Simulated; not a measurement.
# Ga2Pr2, PBE: a self-consistent calculation at fixed positions

Program: an electronic-structure code (development build), plane waves with its own PAW datasets. The cell matches entry 1523849 of the Crystallography Open Database, at 0.986 times its volume per atom.

## Input

Lengths are in Å, energies in eV and positions fractional. Keys for the starting density, mixing and convergence are left out.

```yaml
crystal:
  lattice:
    - [2.21586233, 5.63969813, 0.0]
    - [2.21586233, -5.63969813, 0.0]
    - [0.0, 0.0, -4.1758951]
  atoms:
    - { symbol: Ga, position: [0.356, 0.644, 0.75] }
    - { symbol: Ga, position: [0.644, 0.356, 0.25] }
    - { symbol: Pr, position: [0.075, 0.925, 0.75], spin: 2.0 }
    - { symbol: Pr, position: [0.925, 0.075, 0.25], spin: -2.0 }
kpoints:
  mp_grid: { grid: [5, 5, 4], shift: [0.5, 0.5, 0.0] }
magnetization:
  spin_polarized: true
scf:
  occupations: { method: fermi_dirac, width: 0.0703 }
hamiltonian:
  pseudopotentials: { kind: paw }
  xc: pbe
basis:
  ecutwfc: 420
```

## Result

- Free energy: -21435.9313 eV per cell, -5358.9828 eV per atom (its zero depends on the PAW datasets)
- Energy extrapolated to zero smearing: -21435.8330 eV per cell
- Valence electrons: 52
- k-points at the start of the run: 27
- Spin: collinear
- Total spin moment of the cell: about -4.7 μB

Electrons near each atom are the smooth valence density's integral over a sphere (radii in Å: Ga 1.40, Pr 1.40). The spheres may overlap, only waves up to 11 Å⁻¹ are summed, and the values aren't ionic charges. The spin moments are the program's own, from other spheres that don't overlap.

| Atom | Electrons | Spin moment, μB |
|---|---|---|
| Ga 1 | 11.87 | -0.03 |
| Ga 2 | 11.87 | -0.03 |
| Pr 3 | 10.77 | -2.04 |
| Pr 4 | 10.77 | -2.04 |

Long-wave Fourier components of the smooth valence density, as its integral over the cell times exp(-iG·r), in electrons:

| h k l | d, Å | Re | Im |
|---|---|---|---|
| 1 -1 0 | 5.640 | 6.34 | 0.00 |
| 0 1 0 | 4.125 | 1.43 | 0.00 |
| 1 0 0 | 4.125 | 1.43 | 0.00 |
| 1 -1 1 | 3.356 | -8.28 | 0.00 |
| 1 -1 -1 | 3.356 | 8.28 | 0.00 |
| 0 1 1 | 2.935 | -18.9 | 0.00 |
| 0 1 -1 | 2.935 | 18.9 | 0.00 |
| 1 0 1 | 2.935 | 18.9 | 0.00 |
| 1 0 -1 | 2.935 | -18.9 | 0.00 |
| 1 -2 0 | 2.867 | 17.9 | 0.00 |
| 2 -1 0 | 2.867 | 17.9 | 0.00 |
| 2 -2 0 | 2.820 | -18.3 | 0.00 |
| 1 -2 1 | 2.364 | 13.8 | 0.00 |
| 1 -2 -1 | 2.364 | -13.8 | 0.00 |

This state isn't known to be the ground state. An open f shell has many self-consistent states, and a run often ends in a higher one.
